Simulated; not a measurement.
# Nb2SeSC, a composed functional: a self-consistent calculation at fixed positions

Program: an electronic-structure code (development build), plane waves with its own PAW datasets. The cell is a crystal's, with a point defect. It was generated, and needn't be a real material.

## Input

Lengths are in Å, energies in eV and positions fractional. Keys for the starting density, mixing and convergence are left out.

```yaml
crystal:
  lattice:
    - [3.241811, -0.003796, -0.030043]
    - [-1.624193, 2.801494, 0.017257]
    - [-0.07855, 0.00675, 8.650818]
  atoms:
    - { symbol: Nb, position: [0.296478, 0.634609, 0.142732] }
    - { symbol: Nb, position: [0.674473, 0.325156, 0.870783] }
    - { symbol: Se, position: [0.326703, 0.652195, 0.670779] }
    - { symbol: S, position: [0.665841, 0.281803, 0.318979] }
    - { symbol: C, position: [0.005929, 0.020277, 0.994353] }
kpoints:
  mp_grid: { grid: [4, 4, 1], shift: [0, 0, 0] }
magnetization:
  spin_polarized: false
scf:
  occupations: { method: fermi_dirac }
hamiltonian:
  pseudopotentials: { kind: paw }
  xc: { exchange: pbe, correlation: pbe, exx: { coeff: 0.126 } }
basis:
  ecutwfc: 420
```

## Result

The hybrid ran on the mesh above. Its free energy and density were then corrected to a 6×6×2 mesh, by adding the change that a PBE run showed between the two meshes.

- Free energy: -15733.2664 eV per cell, -3146.6533 eV per atom (its zero depends on the PAW datasets)
- Valence electrons: 52
- k-points at the start of the run: 10
- Spin: not polarised

Electrons near each atom are the smooth valence density's integral over a sphere (radii in Å: Nb 1.40, Se 1.40, S 1.32, C 1.06). The spheres may overlap, only waves up to 11 Å⁻¹ are summed, and the values aren't ionic charges.

| Atom | Electrons |
|---|---|
| Nb 1 | 11.70 |
| Nb 2 | 11.84 |
| Se 3 | 15.22 |
| S 4 | 5.56 |
| C 5 | 4.09 |

Long-wave Fourier components of the smooth valence density, as its integral over the cell times exp(-iG·r), in electrons:

| h k l | d, Å | Re | Im |
|---|---|---|---|
| 0 0 1 | 8.650 | 9.76 | 7.85 |
| 0 0 2 | 4.325 | -9.10 | -7.41 |
| 0 0 3 | 2.883 | 4.49 | 1.43 |
| 1 -1 0 | 2.808 | -11.3 | 8.15 |
| 1 0 0 | 2.802 | -8.41 | -7.70 |
| 0 1 0 | 2.800 | -11.2 | 5.03 |
| 1 -1 -1 | 2.684 | 2.41 | -1.05 |
| 1 0 -1 | 2.678 | 0.59 | 7.21 |
| 0 1 1 | 2.665 | -1.13 | -7.74 |
| 0 1 -1 | 2.662 | 2.60 | -0.68 |
| 1 -1 1 | 2.658 | -1.18 | -6.24 |
| 1 0 1 | 2.654 | 3.16 | -0.18 |
| 1 -1 -2 | 2.373 | -10.2 | -6.70 |
| 1 0 -2 | 2.368 | 21.8 | 2.05 |

This state isn't known to be the ground state.
